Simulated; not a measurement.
# Gd2S2Pt2, a composed functional: a self-consistent calculation at fixed positions

Program: an electronic-structure code (development build), plane waves with its own PAW datasets. The cell is a known structure type with other elements put in, at an estimated volume. It was generated, and needn't be a real material.

## Input

Lengths are in Å, energies in eV and positions fractional. Keys for the starting density, mixing and convergence are left out.

```yaml
crystal:
  lattice:
    - [4.160231, 0.0, 0.0]
    - [0.0, 4.160231, 0.0]
    - [0.0, 0.0, 7.2626]
  atoms:
    - { symbol: Gd, position: [0.25, 0.25, 0.20055], spin: 7.0 }
    - { symbol: Gd, position: [0.75, 0.75, 0.79945], spin: -7.0 }
    - { symbol: S, position: [0.25, 0.25, 0.635] }
    - { symbol: S, position: [0.75, 0.75, 0.365] }
    - { symbol: Pt, position: [0.75, 0.25, 0.0] }
    - { symbol: Pt, position: [0.25, 0.75, 0.0] }
kpoints:
  mp_grid: { grid: [4, 4, 3], shift: [0, 0, 0] }
magnetization:
  spin_polarized: true
scf:
  occupations: { method: fermi_dirac, width: 0.022 }
hamiltonian:
  pseudopotentials: { kind: paw }
  xc:
    exchange: pbe
    correlation: pbe
    exx: { coeff: 0.2, omega: 0.269 }
total_charge: 1
basis:
  ecutwfc: 420
```

## Result

- Free energy: -45538.2264 eV per cell, -7589.7044 eV per atom (its zero depends on the PAW datasets)
- Energy extrapolated to zero smearing: -45538.2231 eV per cell
- Valence electrons: 83
- k-points at the start of the run: 12
- Spin: collinear
- Total spin moment of the cell: about 0.0 μB

Electrons near each atom are the smooth valence density's integral over a sphere (radii in Å: Gd 1.40, S 1.32, Pt 1.40). The spheres may overlap, only waves up to 11 Å⁻¹ are summed, and the values aren't ionic charges. The spin moments are the program's own, from other spheres that don't overlap.

| Atom | Electrons | Spin moment, μB |
|---|---|---|
| Gd 1 | 16.02 | 6.94 |
| Gd 2 | 16.02 | -6.94 |
| S 3 | 4.99 | 0.14 |
| S 4 | 4.99 | -0.14 |
| Pt 5 | 17.30 | 0.00 |
| Pt 6 | 17.30 | 0.00 |

Long-wave Fourier components of the smooth valence density, as its integral over the cell times exp(-iG·r), in electrons:

| h k l | d, Å | Re | Im |
|---|---|---|---|
| 0 0 1 | 7.263 | 35.6 | 0.00 |
| 0 0 2 | 3.631 | 4.94 | 0.00 |
| 0 1 1 | 3.610 | -17.6 | 0.00 |
| 0 1 -1 | 3.610 | 17.6 | 0.00 |
| 1 0 1 | 3.610 | -17.6 | 0.00 |
| 1 0 -1 | 3.610 | 17.6 | 0.00 |
| 1 1 0 | 2.942 | -3.86 | 0.00 |
| 1 -1 0 | 2.942 | 3.86 | 0.00 |
| 0 1 2 | 2.736 | -15.6 | 0.00 |
| 0 1 -2 | 2.736 | 15.6 | 0.00 |
| 1 0 2 | 2.736 | -15.6 | 0.00 |
| 1 0 -2 | 2.736 | 15.6 | 0.00 |
| 1 1 1 | 2.727 | 16.6 | 0.00 |
| 1 1 -1 | 2.727 | 16.6 | 0.00 |

This state isn't known to be the ground state.
